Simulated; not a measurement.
# Ru4Th2, RPBE: a self-consistent calculation at fixed positions

Program: an electronic-structure code (development build), plane waves with its own PAW datasets. The cell is strained, with displaced atoms. It was generated, and needn't be a real material.

## Input

Lengths are in Å, energies in eV and positions fractional. Keys for the starting density, mixing and convergence are left out.

```yaml
crystal:
  lattice:
    - [0.154681, 3.794546, 4.033771]
    - [3.914775, 0.227841, 3.960611]
    - [4.009665, 3.816274, 0.132952]
  atoms:
    - { symbol: Ru, position: [0.641661, 0.583725, 0.641151] }
    - { symbol: Ru, position: [0.095481, 0.675535, 0.607853] }
    - { symbol: Ru, position: [0.598924, 0.628729, 0.136296] }
    - { symbol: Ru, position: [0.618939, 0.107611, 0.644822] }
    - { symbol: Th, position: [0.987377, 0.010609, 0.001085] }
    - { symbol: Th, position: [0.243684, 0.257912, 0.26107] }
kpoints:
  mp_grid: { grid: [4, 4, 4], shift: [0.5, 0.5, 0.5] }
magnetization:
  spin_polarized: false
scf:
  occupations: { method: fermi_dirac }
  lower_state_search: "off"
hamiltonian:
  pseudopotentials: { kind: paw }
  xc: rpbe
basis:
  ecutwfc: 420
```

## Result

- Free energy: -50049.0853 eV per cell, -8341.5142 eV per atom (its zero depends on the PAW datasets)
- Energy extrapolated to zero smearing: -50048.9805 eV per cell
- Valence electrons: 88
- k-points at the start of the run: 32
- Spin: not polarised

Electrons near each atom are the smooth valence density's integral over a sphere (radii in Å: Ru 1.40, Th 1.40). The spheres may overlap, only waves up to 11 Å⁻¹ are summed, and the values aren't ionic charges.

| Atom | Electrons |
|---|---|
| Ru 1 | 15.30 |
| Ru 2 | 15.33 |
| Ru 3 | 15.27 |
| Ru 4 | 15.35 |
| Th 5 | 8.77 |
| Th 6 | 8.72 |

Long-wave Fourier components of the smooth valence density, as its integral over the cell times exp(-iG·r), in electrons:

| h k l | d, Å | Re | Im |
|---|---|---|---|
| 1 1 1 | 4.625 | -10.1 | -11.0 |
| 0 0 1 | 4.417 | -10.7 | 11.1 |
| 1 0 0 | 4.380 | -9.78 | 12.1 |
| 0 1 0 | 4.264 | -8.87 | 11.3 |
| 1 1 0 | 3.926 | 3.33 | 0.11 |
| 0 1 1 | 3.878 | 0.75 | 0.59 |
| 1 0 1 | 3.682 | -7.68 | 0.32 |
| 1 2 1 | 2.777 | 6.30 | -7.22 |
| 1 1 2 | 2.762 | 6.10 | -0.18 |
| 2 1 1 | 2.760 | 6.06 | 1.78 |
| 1 0 -1 | 2.742 | 6.27 | -0.75 |
| 0 1 -1 | 2.617 | 4.31 | -2.97 |
| 1 -1 0 | 2.587 | 5.50 | -4.22 |
| 2 2 1 | 2.411 | 12.7 | -12.7 |

This state isn't known to be the ground state.
